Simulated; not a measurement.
# Sr2B4Ir4, PBEsol: a self-consistent calculation at fixed positions

Program: an electronic-structure code (development build), plane waves with its own PAW datasets. The cell is strained, with displaced atoms. It was generated, and needn't be a real material.

## Input

Lengths are in Å, energies in eV and positions fractional. Keys for the starting density, mixing and convergence are left out.

```yaml
crystal:
  lattice:
    - [0.183996, 4.742242, 3.058262]
    - [-0.187054, -4.655522, 2.922952]
    - [5.280065, 0.168186, -2.993328]
  atoms:
    - { symbol: Sr, position: [0.002004, 0.992941, 0.001297] }
    - { symbol: Sr, position: [0.763699, 0.245624, 0.487247] }
    - { symbol: B, position: [0.333832, 0.702467, 0.999226] }
    - { symbol: B, position: [0.67835, 0.32056, 0.977944] }
    - { symbol: B, position: [0.424472, 0.568005, 0.500329] }
    - { symbol: B, position: [0.041979, 0.906459, 0.486987] }
    - { symbol: Ir, position: [0.392398, 0.362956, 0.738316] }
    - { symbol: Ir, position: [0.629029, 0.632266, 0.251153] }
    - { symbol: Ir, position: [0.373232, 0.863143, 0.759485] }
    - { symbol: Ir, position: [0.110183, 0.60977, 0.229069] }
kpoints:
  mp_grid: { grid: [4, 4, 4], shift: [0.5, 0.0, 0.5] }
magnetization:
  spin_polarized: false
scf:
  occupations: { method: fermi_dirac }
  lower_state_search: "off"
hamiltonian:
  pseudopotentials: { kind: paw }
  xc: pbesol
basis:
  ecutwfc: 420
```

## Result

- Free energy: -54796.5607 eV per cell, -5479.6561 eV per atom (its zero depends on the PAW datasets)
- Energy extrapolated to zero smearing: -54796.5229 eV per cell
- Valence electrons: 100
- k-points at the start of the run: 32
- Spin: not polarised

Electrons near each atom are the smooth valence density's integral over a sphere (radii in Å: Sr 1.40, B 1.15, Ir 1.40). The spheres may overlap, only waves up to 11 Å⁻¹ are summed, and the values aren't ionic charges.

| Atom | Electrons |
|---|---|
| Sr 1 | 8.18 |
| Sr 2 | 8.19 |
| B 3 | 3.25 |
| B 4 | 3.28 |
| B 5 | 3.16 |
| B 6 | 3.16 |
| Ir 7 | 16.42 |
| Ir 8 | 16.46 |
| Ir 9 | 16.55 |
| Ir 10 | 16.37 |

Long-wave Fourier components of the smooth valence density, as its integral over the cell times exp(-iG·r), in electrons:

| h k l | d, Å | Re | Im |
|---|---|---|---|
| 0 0 1 | 5.266 | 1.57 | -0.45 |
| 1 -1 0 | 4.686 | -0.24 | -0.96 |
| 1 0 0 | 4.672 | -13.2 | -11.5 |
| 0 1 -1 | 4.578 | -12.9 | -11.3 |
| 1 0 -1 | 4.524 | -13.5 | 14.6 |
| 0 1 0 | 4.424 | -13.8 | 13.8 |
| 1 -1 1 | 3.648 | 5.26 | -1.02 |
| 1 -1 -1 | 3.370 | 1.49 | -0.67 |
| 1 1 -1 | 2.990 | 0.09 | -3.83 |
| 1 0 1 | 2.950 | 18.2 | -19.9 |
| 0 1 -2 | 2.931 | 16.9 | -19.6 |
| 1 0 -2 | 2.840 | 19.5 | 16.5 |
| 0 1 1 | 2.810 | 15.9 | 18.1 |
| 2 -1 0 | 2.757 | -8.78 | 7.55 |

This state isn't known to be the ground state.
